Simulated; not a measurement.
# Ba4Sb4Zn2, r2SCAN: a self-consistent calculation at fixed positions

Program: an electronic-structure code (development build), plane waves with its own PAW datasets. The cell is disordered. It was generated, and needn't be a real material.

## Input

Lengths are in Å, energies in eV and positions fractional. Keys for the starting density, mixing and convergence are left out.

```yaml
crystal:
  lattice:
    - [7.907703, 1.610237, 0.702411]
    - [0.677474, 6.914571, -0.316021]
    - [-1.377962, -0.634789, 7.412921]
  atoms:
    - { symbol: Ba, position: [0.428198, 0.695906, 0.247167] }
    - { symbol: Ba, position: [0.87941, 0.544772, 0.719778] }
    - { symbol: Ba, position: [0.210942, 0.24288, 0.08763] }
    - { symbol: Ba, position: [0.374024, 0.547129, 0.719637] }
    - { symbol: Sb, position: [0.716275, 0.208259, 0.400937] }
    - { symbol: Sb, position: [0.718547, 0.289061, 0.002297] }
    - { symbol: Sb, position: [0.977084, 0.012754, 0.739497] }
    - { symbol: Sb, position: [0.876593, 0.64478, 0.274366] }
    - { symbol: Zn, position: [0.603568, 0.922493, 0.974584] }
    - { symbol: Zn, position: [0.573999, 0.974803, 0.608056] }
kpoints:
  mp_grid: { grid: [3, 3, 3], shift: [0.0, 0.0, 0.0] }
magnetization:
  spin_polarized: false
scf:
  occupations: { method: cold, width: 0.0899 }
  lower_state_search: "off"
hamiltonian:
  pseudopotentials: { kind: paw }
  xc: r2scan
basis:
  ecutwfc: 500
```

## Result

- Free energy: -56508.1754 eV per cell, -5650.8175 eV per atom (its zero depends on the PAW datasets)
- Energy extrapolated to zero smearing: -56508.1788 eV per cell
- Valence electrons: 124
- k-points at the start of the run: 14
- Spin: not polarised

Electrons near each atom are the smooth valence density's integral over a sphere (radii in Å: Ba 1.40, Sb 1.40, Zn 1.40). The spheres may overlap, only waves up to 11 Å⁻¹ are summed, and the values aren't ionic charges.

| Atom | Electrons |
|---|---|
| Ba 1 | 7.35 |
| Ba 2 | 7.36 |
| Ba 3 | 7.34 |
| Ba 4 | 7.34 |
| Sb 5 | 12.97 |
| Sb 6 | 13.05 |
| Sb 7 | 13.01 |
| Sb 8 | 12.97 |
| Zn 9 | 11.00 |
| Zn 10 | 10.97 |

Long-wave Fourier components of the smooth valence density, as its integral over the cell times exp(-iG·r), in electrons:

| h k l | d, Å | Re | Im |
|---|---|---|---|
| 1 0 0 | 7.736 | -6.37 | 38.8 |
| 0 0 1 | 7.467 | 5.86 | 4.39 |
| 0 1 0 | 6.611 | 9.12 | -5.28 |
| 1 1 0 | 5.898 | 1.54 | 5.73 |
| 1 0 -1 | 5.574 | -6.23 | -5.56 |
| 0 1 -1 | 5.273 | -2.32 | -22.0 |
| 1 0 1 | 5.191 | 1.92 | 0.92 |
| 1 1 -1 | 5.041 | 0.41 | -16.2 |
| 0 1 1 | 4.679 | -0.83 | 9.93 |
| 1 -1 0 | 4.452 | -17.0 | 8.43 |
| 1 1 1 | 4.303 | -5.55 | 0.63 |
| 1 -1 1 | 3.893 | -7.70 | 9.48 |
| 2 0 0 | 3.868 | -1.35 | -0.33 |
| 2 1 0 | 3.834 | -3.07 | -2.38 |

This state isn't known to be the ground state.
